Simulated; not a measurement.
# Br2, PBE: a self-consistent calculation at fixed positions

Program: an electronic-structure code (development build), plane waves with its own PAW datasets. The system is an isolated atom, molecule or cluster in a periodic box.

## Input

Lengths are in Å, energies in eV and positions fractional. Keys for the starting density, mixing and convergence are left out.

```yaml
crystal:
  lattice:
    - [11.366874, 0.0, 0.0]
    - [0.0, 9.151042, 0.0]
    - [0.0, 0.0, 9.566954]
  atoms:
    - { symbol: Br, position: [0.257477, 0.43423, 0.819208] }
    - { symbol: Br, position: [0.495537, 0.44763, 0.90137] }
kpoints:
  mp_grid: { grid: [1, 1, 1], shift: [0.0, 0.0, 0.0] }
magnetization:
  spin_polarized: false
scf:
  occupations: { method: fermi_dirac }
  lower_state_search: "off"
hamiltonian:
  pseudopotentials: { kind: paw }
  xc: pbe
basis:
  ecutwfc: 420
```

## Result

- Free energy: -5565.1660 eV per cell, -2782.5830 eV per atom (its zero depends on the PAW datasets)
- Energy extrapolated to zero smearing: -5565.1280 eV per cell
- Valence electrons: 14
- k-points at the start of the run: 1
- Spin: not polarised

Electrons near each atom are the smooth valence density's integral over a sphere (radii in Å: Br 1.40). The spheres may overlap, only waves up to 11 Å⁻¹ are summed, and the values aren't ionic charges.

| Atom | Electrons |
|---|---|
| Br 1 | 5.74 |
| Br 2 | 5.74 |

Long-wave Fourier components of the smooth valence density, as its integral over the cell times exp(-iG·r), in electrons:

| h k l | d, Å | Re | Im |
|---|---|---|---|
| 1 0 0 | 11.367 | -6.93 | -6.80 |
| 0 0 1 | 9.567 | 7.86 | 9.46 |
| 0 1 0 | 9.151 | -11.7 | -4.56 |
| 1 0 1 | 7.319 | 0.54 | -6.50 |
| 1 0 -1 | 7.319 | -10.5 | 1.07 |
| 1 1 0 | 7.128 | 3.45 | 7.66 |
| 1 -1 0 | 7.128 | 8.32 | 3.57 |
| 0 1 1 | 6.613 | -3.46 | -10.4 |
| 0 1 -1 | 6.613 | -9.77 | 5.42 |
| 1 1 1 | 5.716 | -2.41 | 4.94 |
| 1 1 -1 | 5.716 | 8.93 | 2.46 |
| 1 -1 1 | 5.716 | 1.77 | 5.98 |
| 1 -1 -1 | 5.716 | 8.61 | -4.40 |
| 2 0 0 | 5.683 | 0.02 | 0.92 |

This state isn't known to be the ground state.
